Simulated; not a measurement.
# ZrB, r2SCAN: a self-consistent calculation at fixed positions

Program: an electronic-structure code (development build), plane waves with its own PAW datasets. The cell is a known structure type with other elements put in, at an estimated volume. It was generated, and needn't be a real material.

## Input

Lengths are in Å, energies in eV and positions fractional. Keys for the starting density, mixing and convergence are left out.

```yaml
crystal:
  lattice:
    - [0.0, 2.238584, 2.238584]
    - [2.238584, 0.0, 2.238584]
    - [2.238584, 2.238584, 0.0]
  atoms:
    - { symbol: Zr, position: [0.5, 0.5, 0.5] }
    - { symbol: B, position: [0.0, 0.0, 0.0] }
kpoints:
  mp_grid: { grid: [7, 7, 7], shift: [0.0, 0.0, 0.0] }
magnetization:
  spin_polarized: false
scf:
  occupations: { method: tetrahedron }
  lower_state_search: "off"
hamiltonian:
  pseudopotentials: { kind: paw }
  xc: r2scan
basis:
  ecutwfc: 500
```

## Result

- Free energy: -4351.1012 eV per cell, -2175.5506 eV per atom (its zero depends on the PAW datasets)
- Valence electrons: 15
- k-points at the start of the run: 20
- Spin: not polarised

Electrons near each atom are the smooth valence density's integral over a sphere (radii in Å: Zr 1.40, B 1.15). The spheres may overlap, only waves up to 11 Å⁻¹ are summed, and the values aren't ionic charges.

| Atom | Electrons |
|---|---|
| Zr 1 | 10.83 |
| B 2 | 3.30 |

Long-wave Fourier components of the smooth valence density, as its integral over the cell times exp(-iG·r), in electrons:

| h k l | d, Å | Re | Im |
|---|---|---|---|
| 0 0 1 | 2.585 | -3.81 | 0.00 |
| 0 1 0 | 2.585 | -3.81 | 0.00 |
| 1 0 0 | 2.585 | -3.81 | 0.00 |
| 1 1 1 | 2.585 | -3.81 | 0.00 |
| 0 1 1 | 2.239 | 4.69 | 0.00 |
| 1 0 1 | 2.239 | 4.69 | 0.00 |
| 1 1 0 | 2.239 | 4.69 | 0.00 |
| 0 1 -1 | 1.583 | 1.84 | 0.00 |
| 1 0 -1 | 1.583 | 1.84 | 0.00 |
| 1 1 2 | 1.583 | 1.84 | 0.00 |
| 1 -1 0 | 1.583 | 1.84 | 0.00 |
| 1 2 1 | 1.583 | 1.84 | 0.00 |
| 2 1 1 | 1.583 | 1.84 | 0.00 |
| 0 1 2 | 1.350 | -0.92 | 0.00 |

This state isn't known to be the ground state.
